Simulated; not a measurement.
# Pt4Si4Nd2, PBE +U: a self-consistent calculation at fixed positions

Program: an electronic-structure code (development build), plane waves with its own PAW datasets. The cell matches entry 1538221 of the Crystallography Open Database, at 1.045 times its volume per atom.

## Input

Lengths are in Å, energies in eV and positions fractional. Keys for the starting density, mixing and convergence are left out.

```yaml
crystal:
  lattice:
    - [0.0, 4.29602872, 0.0]
    - [2.14801436, -2.14801436, 4.96316656]
    - [-4.29602872, 0.0, 9.92633313]
  atoms:
    - { symbol: Pt, position: [0.125, 0.25, 0.625] }
    - { symbol: Pt, position: [0.625, 0.25, 0.125] }
    - { symbol: Pt, position: [0.375, 0.75, 0.875] }
    - { symbol: Pt, position: [0.875, 0.75, 0.375] }
    - { symbol: Si, position: [0.1875, 0.375, 0.1875] }
    - { symbol: Si, position: [0.6875, 0.375, 0.6875] }
    - { symbol: Si, position: [0.3125, 0.625, 0.3125] }
    - { symbol: Si, position: [0.8125, 0.625, 0.8125] }
    - { symbol: Nd, position: [0.0, 0.0, 0.0] }
    - { symbol: Nd, position: [0.5, 0.0, 0.5] }
kpoints:
  mp_grid: { grid: [5, 5, 3], shift: [0.0, 0.0, 0.0] }
magnetization:
  spin_polarized: true
scf:
  occupations: { method: gaussian, width: 0.0592 }
hamiltonian:
  pseudopotentials: { kind: paw }
  xc: pbe
  hubbard:
    projectors: all-electron-ortho-atomic
    sites: [{ species: Nd, l: f, u_eff: 5.73 }]
basis:
  ecutwfc: 420
```

## Result

- Free energy: -67305.9424 eV per cell, -6730.5942 eV per atom (its zero depends on the PAW datasets)
- Energy extrapolated to zero smearing: -67305.9376 eV per cell
- Valence electrons: 116
- k-points at the start of the run: 24
- Spin: collinear
- Total spin moment of the cell: about 6.4 μB

Electrons near each atom are the smooth valence density's integral over a sphere (radii in Å: Pt 1.40, Si 1.40, Nd 1.40). The spheres may overlap, only waves up to 11 Å⁻¹ are summed, and the values aren't ionic charges. The spin moments are the program's own, from other spheres that don't overlap.

| Atom | Electrons | Spin moment, μB |
|---|---|---|
| Pt 1 | 17.17 | 0.01 |
| Pt 2 | 17.17 | 0.01 |
| Pt 3 | 17.17 | 0.01 |
| Pt 4 | 17.17 | 0.01 |
| Si 5 | 3.68 | 0.00 |
| Si 6 | 3.68 | 0.00 |
| Si 7 | 3.68 | 0.00 |
| Si 8 | 3.68 | 0.00 |
| Nd 9 | 11.42 | 3.05 |
| Nd 10 | 11.42 | 3.05 |

Long-wave Fourier components of the smooth valence density, as its integral over the cell times exp(-iG·r), in electrons:

| h k l | d, Å | Re | Im |
|---|---|---|---|
| 0 1 2 | 4.963 | -38.8 | 0.00 |
| 0 0 2 | 3.943 | 11.8 | 0.00 |
| 1 0 1 | 3.943 | 11.8 | 0.00 |
| 1 -1 -1 | 3.943 | 11.8 | 0.00 |
| 0 1 0 | 3.943 | 11.8 | 0.00 |
| 1 0 -1 | 3.038 | -26.6 | 0.00 |
| 1 -1 1 | 3.038 | -26.6 | 0.00 |
| 0 1 4 | 2.621 | 12.5 | 0.00 |
| 1 1 3 | 2.621 | 12.5 | 0.00 |
| 1 -2 -3 | 2.621 | 12.5 | 0.00 |
| 0 2 2 | 2.621 | 12.5 | 0.00 |
| 1 0 3 | 2.591 | 47.6 | 0.00 |
| 1 -1 -3 | 2.591 | 47.6 | 0.00 |
| 1 1 1 | 2.591 | 47.6 | 0.00 |

This state isn't known to be the ground state. An open f shell has many self-consistent states, and a run often ends in a higher one.
